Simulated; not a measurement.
# RhSm, r2SCAN: a self-consistent calculation at fixed positions

Program: an electronic-structure code (development build), plane waves with its own PAW datasets. The cell matches entry 2310183 of the Crystallography Open Database, at 0.961 times its volume per atom.

## Input

Lengths are in Å, energies in eV and positions fractional. Keys for the starting density, mixing and convergence are left out.

```yaml
crystal:
  lattice:
    - [3.41874571, 0.0, 0.0]
    - [0.0, 3.41874571, 0.0]
    - [0.0, 0.0, 3.41874571]
  atoms:
    - { symbol: Rh, position: [0.0, 0.0, 0.0] }
    - { symbol: Sm, position: [0.5, 0.5, 0.5] }
kpoints:
  mp_grid: { grid: [5, 5, 5], shift: [0.0, 0.0, 0.0] }
magnetization:
  spin_polarized: false
scf:
  occupations: { method: fermi_dirac }
  lower_state_search: standard
hamiltonian:
  pseudopotentials: { kind: paw }
  xc: r2scan
basis:
  ecutwfc: 500
```

## Result

- Free energy: -14669.7588 eV per cell, -7334.8794 eV per atom (its zero depends on the PAW datasets)
- Energy extrapolated to zero smearing: -14669.6673 eV per cell
- Valence electrons: 33
- k-points at the start of the run: 63 (the crystal's symmetry wasn't imposed)
- Spin: not polarised

Electrons near each atom are the smooth valence density's integral over a sphere (radii in Å: Rh 1.40, Sm 1.40). The spheres may overlap, only waves up to 11 Å⁻¹ are summed, and the values aren't ionic charges.

| Atom | Electrons |
|---|---|
| Rh 1 | 16.31 |
| Sm 2 | 13.85 |

Long-wave Fourier components of the smooth valence density, as its integral over the cell times exp(-iG·r), in electrons:

| h k l | d, Å | Re | Im |
|---|---|---|---|
| 0 0 1 | 3.419 | 2.17 | 0.00 |
| 0 1 0 | 3.419 | 2.17 | 0.00 |
| 1 0 0 | 3.419 | 2.17 | 0.00 |
| 0 1 1 | 2.417 | 15.4 | 0.00 |
| 0 1 -1 | 2.417 | 15.4 | 0.00 |
| 1 0 1 | 2.417 | 15.4 | 0.00 |
| 1 0 -1 | 2.417 | 15.4 | 0.00 |
| 1 1 0 | 2.417 | 15.4 | 0.00 |
| 1 -1 0 | 2.417 | 15.4 | 0.00 |
| 1 1 1 | 1.974 | 1.47 | 0.00 |
| 1 1 -1 | 1.974 | 1.49 | 0.00 |
| 1 -1 1 | 1.974 | 1.49 | 0.00 |
| 1 -1 -1 | 1.974 | 1.49 | 0.00 |
| 0 0 2 | 1.709 | 8.66 | 0.00 |

This state isn't known to be the ground state.
